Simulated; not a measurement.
# CrSb2, PBEsol: a self-consistent calculation at fixed positions

Program: an electronic-structure code (development build), plane waves with its own PAW datasets. The cell is a known structure type with other elements put in, at an estimated volume. It was generated, and needn't be a real material.

## Input

Lengths are in Å, energies in eV and positions fractional. Keys for the starting density, mixing and convergence are left out.

```yaml
crystal:
  lattice:
    - [0.0, 3.310073, 3.310073]
    - [3.310073, 0.0, 3.310073]
    - [3.310073, 3.310073, 0.0]
  atoms:
    - { symbol: Cr, position: [0.0, 0.0, 0.0] }
    - { symbol: Sb, position: [0.25, 0.25, 0.25] }
    - { symbol: Sb, position: [0.75, 0.75, 0.75] }
kpoints:
  mp_grid: { grid: [5, 5, 5], shift: [0.0, 0.0, 0.0] }
magnetization:
  spin_polarized: false
scf:
  occupations: { method: fermi_dirac }
  lower_state_search: "off"
hamiltonian:
  pseudopotentials: { kind: paw }
  xc: pbesol
basis:
  ecutwfc: 420
```

## Result

- Free energy: -16163.8400 eV per cell, -5387.9467 eV per atom (its zero depends on the PAW datasets)
- Energy extrapolated to zero smearing: -16163.7255 eV per cell
- Valence electrons: 44
- k-points at the start of the run: 10
- Spin: not polarised

Electrons near each atom are the smooth valence density's integral over a sphere (radii in Å: Cr 1.40, Sb 1.40). The spheres may overlap, only waves up to 11 Å⁻¹ are summed, and the values aren't ionic charges.

| Atom | Electrons |
|---|---|
| Cr 1 | 13.18 |
| Sb 2 | 13.05 |
| Sb 3 | 13.05 |

Long-wave Fourier components of the smooth valence density, as the integral over the cell of the density times exp(-iG·r), in electrons:

| h k l | d, Å | Re | Im |
|---|---|---|---|
| 0 1 0 | 3.822 | 10.8 | 0.00 |
| 1 0 0 | 3.822 | 10.8 | 0.00 |
| 0 0 1 | 3.822 | 10.8 | 0.00 |
| 1 1 1 | 3.822 | 10.8 | 0.00 |
| 1 1 0 | 3.310 | -9.14 | 0.00 |
| 0 1 1 | 3.310 | -9.14 | 0.00 |
| 1 0 1 | 3.310 | -9.14 | 0.00 |
| 1 -1 0 | 2.341 | 21.7 | 0.00 |
| 0 1 -1 | 2.341 | 21.7 | 0.00 |
| 1 0 -1 | 2.341 | 21.7 | 0.00 |
| 1 2 1 | 2.341 | 21.7 | 0.00 |
| 2 1 1 | 2.341 | 21.7 | 0.00 |
| 1 1 2 | 2.341 | 21.7 | 0.00 |
| 1 2 0 | 1.996 | 6.51 | 0.00 |

This state isn't known to be the ground state. Spin polarisation was switched off, and a magnetic state may lie much lower.
